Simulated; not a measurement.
# SrBe2Cd2, r2SCAN: a self-consistent calculation at fixed positions

Program: an electronic-structure code (development build), plane waves with its own PAW datasets. The cell is a known structure type with other elements put in, at an estimated volume. It was generated, and needn't be a real material.

## Input

Lengths are in Å, energies in eV and positions fractional. Keys for the starting density, mixing and convergence are left out.

```yaml
crystal:
  lattice:
    - [0.0, 4.357325, 0.0]
    - [4.357325, 0.0, 0.0]
    - [2.178662, 2.178662, -5.556545]
  atoms:
    - { symbol: Sr, position: [0.0, 0.0, 0.0] }
    - { symbol: Be, position: [0.391, 0.391, 0.218] }
    - { symbol: Be, position: [0.609, 0.609, 0.782] }
    - { symbol: Cd, position: [0.75, 0.25, 0.5] }
    - { symbol: Cd, position: [0.25, 0.75, 0.5] }
kpoints:
  mp_grid: { grid: [5, 5, 3], shift: [0.5, 0.5, 0.0] }
magnetization:
  spin_polarized: false
scf:
  occupations: { method: gaussian, width: 0.0475 }
  lower_state_search: "off"
hamiltonian:
  pseudopotentials: { kind: paw }
  xc: r2scan
basis:
  ecutwfc: 500
```

## Result

- Free energy: -20277.5556 eV per cell, -4055.5111 eV per atom (its zero depends on the PAW datasets)
- Energy extrapolated to zero smearing: -20277.5531 eV per cell
- Valence electrons: 54
- k-points at the start of the run: 24
- Spin: not polarised

Electrons near each atom are the smooth valence density's integral over a sphere (radii in Å: Sr 1.40, Be 1.31, Cd 1.40). The spheres may overlap, only waves up to 11 Å⁻¹ are summed, and the values aren't ionic charges.

| Atom | Electrons |
|---|---|
| Sr 1 | 8.02 |
| Be 2 | 1.57 |
| Be 3 | 1.57 |
| Cd 4 | 18.83 |
| Cd 5 | 18.83 |

Long-wave Fourier components of the smooth valence density, as its integral over the cell times exp(-iG·r), in electrons:

| h k l | d, Å | Re | Im |
|---|---|---|---|
| 0 0 1 | 5.556 | -27.0 | 0.00 |
| 0 1 0 | 4.057 | 4.59 | 0.00 |
| 0 1 1 | 4.057 | 4.57 | 0.00 |
| 1 0 1 | 4.057 | 4.57 | 0.00 |
| 1 0 0 | 4.057 | 4.59 | 0.00 |
| 1 1 1 | 3.081 | -21.5 | 0.00 |
| 1 -1 0 | 3.081 | -21.6 | 0.00 |
| 1 0 2 | 2.822 | 4.62 | 0.00 |
| 0 1 2 | 2.822 | 4.62 | 0.00 |
| 0 1 -1 | 2.822 | 4.61 | 0.00 |
| 1 0 -1 | 2.822 | 4.61 | 0.00 |
| 0 0 2 | 2.778 | 28.9 | 0.00 |
| 1 1 2 | 2.695 | 29.1 | 0.00 |
| 1 1 0 | 2.695 | 29.0 | 0.00 |

This state isn't known to be the ground state.
